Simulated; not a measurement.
# PaO2, r2SCAN: a self-consistent calculation at fixed positions

Program: an electronic-structure code (development build), plane waves with its own PAW datasets. The cell matches entry 9009026 of the Crystallography Open Database, at 0.998 times its volume per atom.

## Input

Lengths are in Å, energies in eV and positions fractional. Keys for the starting density, mixing and convergence are left out.

```yaml
crystal:
  lattice:
    - [0.0, 2.750783, 2.750783]
    - [2.750783, 0.0, 2.750783]
    - [2.750783, 2.750783, 0.0]
  atoms:
    - { symbol: Pa, position: [0.0, 0.0, 0.0] }
    - { symbol: O, position: [0.25, 0.25, 0.25] }
    - { symbol: O, position: [0.75, 0.75, 0.75] }
kpoints:
  mp_grid: { grid: [6, 6, 6], shift: [0.0, 0.0, 0.0] }
magnetization:
  spin_polarized: false
scf:
  occupations: { method: fermi_dirac, width: 0.03 }
  lower_state_search: "off"
hamiltonian:
  pseudopotentials: { kind: paw }
  xc: r2scan
basis:
  ecutwfc: 500
```

## Result

- Free energy: -14801.0040 eV per cell, -4933.6680 eV per atom (its zero depends on the PAW datasets)
- Energy extrapolated to zero smearing: -14801.0000 eV per cell
- Valence electrons: 25
- k-points at the start of the run: 16
- Spin: not polarised

Electrons near each atom are the smooth valence density's integral over a sphere (radii in Å: Pa 1.40, O 0.95). The spheres may overlap, only waves up to 11 Å⁻¹ are summed, and the values aren't ionic charges.

| Atom | Electrons |
|---|---|
| Pa 1 | 9.71 |
| O 2 | 5.77 |
| O 3 | 5.77 |

Long-wave Fourier components of the smooth valence density, as its integral over the cell times exp(-iG·r), in electrons:

| h k l | d, Å | Re | Im |
|---|---|---|---|
| 0 1 0 | 3.176 | 5.20 | 0.00 |
| 1 0 0 | 3.176 | 5.20 | 0.00 |
| 1 1 1 | 3.176 | 5.20 | 0.00 |
| 0 0 1 | 3.176 | 5.20 | 0.00 |
| 0 1 1 | 2.751 | -4.53 | 0.00 |
| 1 0 1 | 2.751 | -4.53 | 0.00 |
| 1 1 0 | 2.751 | -4.53 | 0.00 |
| 1 1 2 | 1.945 | 7.40 | 0.00 |
| 1 -1 0 | 1.945 | 7.40 | 0.00 |
| 0 1 -1 | 1.945 | 7.40 | 0.00 |
| 1 0 -1 | 1.945 | 7.40 | 0.00 |
| 1 2 1 | 1.945 | 7.40 | 0.00 |
| 2 1 1 | 1.945 | 7.40 | 0.00 |
| 1 -1 1 | 1.659 | 0.65 | 0.00 |

This state isn't known to be the ground state.
